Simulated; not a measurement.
# Hg2P2O8Li2, a composed functional: a self-consistent calculation at fixed positions

Program: an electronic-structure code (development build), plane waves with its own PAW datasets. The cell is disordered. It was generated, and needn't be a real material.

## Input

Lengths are in Å, energies in eV and positions fractional. Keys for the starting density, mixing and convergence are left out.

```yaml
crystal:
  lattice:
    - [6.11777, -1.162861, -0.177897]
    - [0.507831, 5.689008, -2.405875]
    - [-1.40256, -0.11689, 5.529454]
  atoms:
    - { symbol: Hg, position: [0.709245, 0.868273, 0.974674] }
    - { symbol: Hg, position: [0.476079, 0.416687, 0.488107] }
    - { symbol: P, position: [0.861741, 0.632163, 0.273257] }
    - { symbol: P, position: [0.625583, 0.23853, 0.850723] }
    - { symbol: O, position: [0.476441, 0.555447, 0.065108] }
    - { symbol: O, position: [0.052586, 0.18618, 0.204462] }
    - { symbol: O, position: [0.800737, 0.954358, 0.621757] }
    - { symbol: O, position: [0.057136, 0.496182, 0.849563] }
    - { symbol: O, position: [0.897795, 0.369797, 0.457608] }
    - { symbol: O, position: [0.971462, 0.732109, 0.718362] }
    - { symbol: O, position: [0.274604, 0.749953, 0.644121] }
    - { symbol: O, position: [0.217073, 0.346033, 0.057383] }
    - { symbol: Li, position: [0.160131, 0.09693, 0.588357] }
    - { symbol: Li, position: [0.302099, 0.900533, 0.122061] }
kpoints:
  mp_grid: { grid: [3, 3, 4], shift: [0.5, 0.5, 0.5] }
magnetization:
  spin_polarized: false
scf:
  occupations: { method: methfessel_paxton, width: 0.1506 }
  lower_state_search: "off"
hamiltonian:
  pseudopotentials: { kind: paw }
  xc:
    exchange: { pbe: { weight: 1.0, kappa: 0.883, mu: 0.1445 } }
    correlation: { pbe: { weight: 1.0, beta: 0.0427 } }
basis:
  ecutwfc: 420
```

## Result

- Free energy: -33792.6408 eV per cell, -2413.7601 eV per atom (its zero depends on the PAW datasets)
- Energy extrapolated to zero smearing: -33792.6406 eV per cell
- Valence electrons: 104
- k-points at the start of the run: 18
- Spin: not polarised

Electrons near each atom are the smooth valence density's integral over a sphere (radii in Å: Hg 1.40, P 1.39, O 0.95, Li 1.40). The spheres may overlap, only waves up to 11 Å⁻¹ are summed, and the values aren't ionic charges.

| Atom | Electrons |
|---|---|
| Hg 1 | 18.50 |
| Hg 2 | 18.45 |
| P 3 | 3.96 |
| P 4 | 4.05 |
| O 5 | 5.36 |
| O 6 | 5.32 |
| O 7 | 5.38 |
| O 8 | 5.25 |
| O 9 | 5.25 |
| O 10 | 5.30 |
| O 11 | 5.31 |
| O 12 | 5.26 |
| Li 13 | 2.52 |
| Li 14 | 2.45 |

Long-wave Fourier components of the smooth valence density, as its integral over the cell times exp(-iG·r), in electrons:

| h k l | d, Å | Re | Im |
|---|---|---|---|
| 1 0 0 | 5.864 | -4.53 | 9.33 |
| 0 1 0 | 5.505 | -12.1 | 3.78 |
| 0 1 -1 | 4.940 | 28.2 | 8.80 |
| 0 0 1 | 4.902 | 2.17 | 7.53 |
| 1 0 -1 | 4.574 | 7.69 | 4.79 |
| 1 -1 0 | 4.533 | 21.6 | 13.6 |
| 1 1 -1 | 4.063 | -10.9 | 1.26 |
| 1 1 0 | 3.639 | -2.33 | 14.9 |
| 1 -1 1 | 3.546 | 3.39 | 11.0 |
| 1 0 1 | 3.269 | -0.54 | 9.79 |
| 1 -1 -1 | 3.146 | -0.66 | 26.9 |
| 0 2 -1 | 3.067 | -0.91 | 0.09 |
| 0 1 1 | 3.039 | -0.81 | 15.3 |
| 2 0 -1 | 2.986 | -18.7 | -13.6 |

This state isn't known to be the ground state.
